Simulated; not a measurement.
# CuGa3, a composed functional: a self-consistent calculation at fixed positions

Program: an electronic-structure code (development build), plane waves with its own PAW datasets. The cell is a crystal's, with a point defect. It was generated, and needn't be a real material.

## Input

Lengths are in Å, energies in eV and positions fractional. Keys for the starting density, mixing and convergence are left out.

```yaml
crystal:
  lattice:
    - [0.033461, 4.145508, -0.083474]
    - [4.168442, 0.033461, -0.156169]
    - [2.292771, 2.192014, -5.220929]
  atoms:
    - { symbol: Cu, position: [0.521425, 0.512765, 0.965717] }
    - { symbol: Ga, position: [0.883976, 0.37249, 0.225292] }
    - { symbol: Ga, position: [0.386426, 0.894795, 0.22404] }
    - { symbol: Ga, position: [0.741195, 0.740536, 0.51004] }
kpoints:
  mp_grid: { grid: [5, 5, 4], shift: [0.0, 0.5, 0.5] }
magnetization:
  spin_polarized: false
scf:
  occupations: { method: methfessel_paxton, width: 0.132 }
  lower_state_search: "off"
hamiltonian:
  pseudopotentials: { kind: paw }
  xc: { exchange: rpw86, correlation: pbe }
basis:
  ecutwfc: 420
```

## Result

- Free energy: -18092.8052 eV per cell, -4523.2013 eV per atom (its zero depends on the PAW datasets)
- Energy extrapolated to zero smearing: -18092.8049 eV per cell
- Valence electrons: 58
- k-points at the start of the run: 50
- Spin: not polarised

Electrons near each atom are the smooth valence density's integral over a sphere (radii in Å: Cu 1.40, Ga 1.40). The spheres may overlap, only waves up to 11 Å⁻¹ are summed, and the values aren't ionic charges.

| Atom | Electrons |
|---|---|
| Cu 1 | 18.66 |
| Ga 2 | 12.09 |
| Ga 3 | 12.10 |
| Ga 4 | 12.18 |

Long-wave Fourier components of the smooth valence density, as its integral over the cell times exp(-iG·r), in electrons:

| h k l | d, Å | Re | Im |
|---|---|---|---|
| 0 0 1 | 5.087 | 9.11 | -17.7 |
| 0 1 1 | 3.955 | -16.9 | -13.6 |
| 1 0 1 | 3.891 | -16.0 | -11.5 |
| 1 0 0 | 3.785 | -16.4 | 12.4 |
| 0 1 0 | 3.753 | -15.5 | 10.3 |
| 1 1 1 | 2.956 | 5.55 | -0.25 |
| 1 -1 0 | 2.915 | 5.49 | -0.65 |
| 0 1 2 | 2.730 | -13.4 | 4.35 |
| 1 0 2 | 2.676 | -12.6 | 4.50 |
| 1 1 2 | 2.651 | 1.57 | 19.5 |
| 1 0 -1 | 2.575 | -11.9 | -3.76 |
| 1 -1 -1 | 2.557 | 1.93 | -20.3 |
| 0 0 2 | 2.544 | 4.55 | -0.59 |
| 0 1 -1 | 2.538 | -10.8 | -3.64 |

This state isn't known to be the ground state.
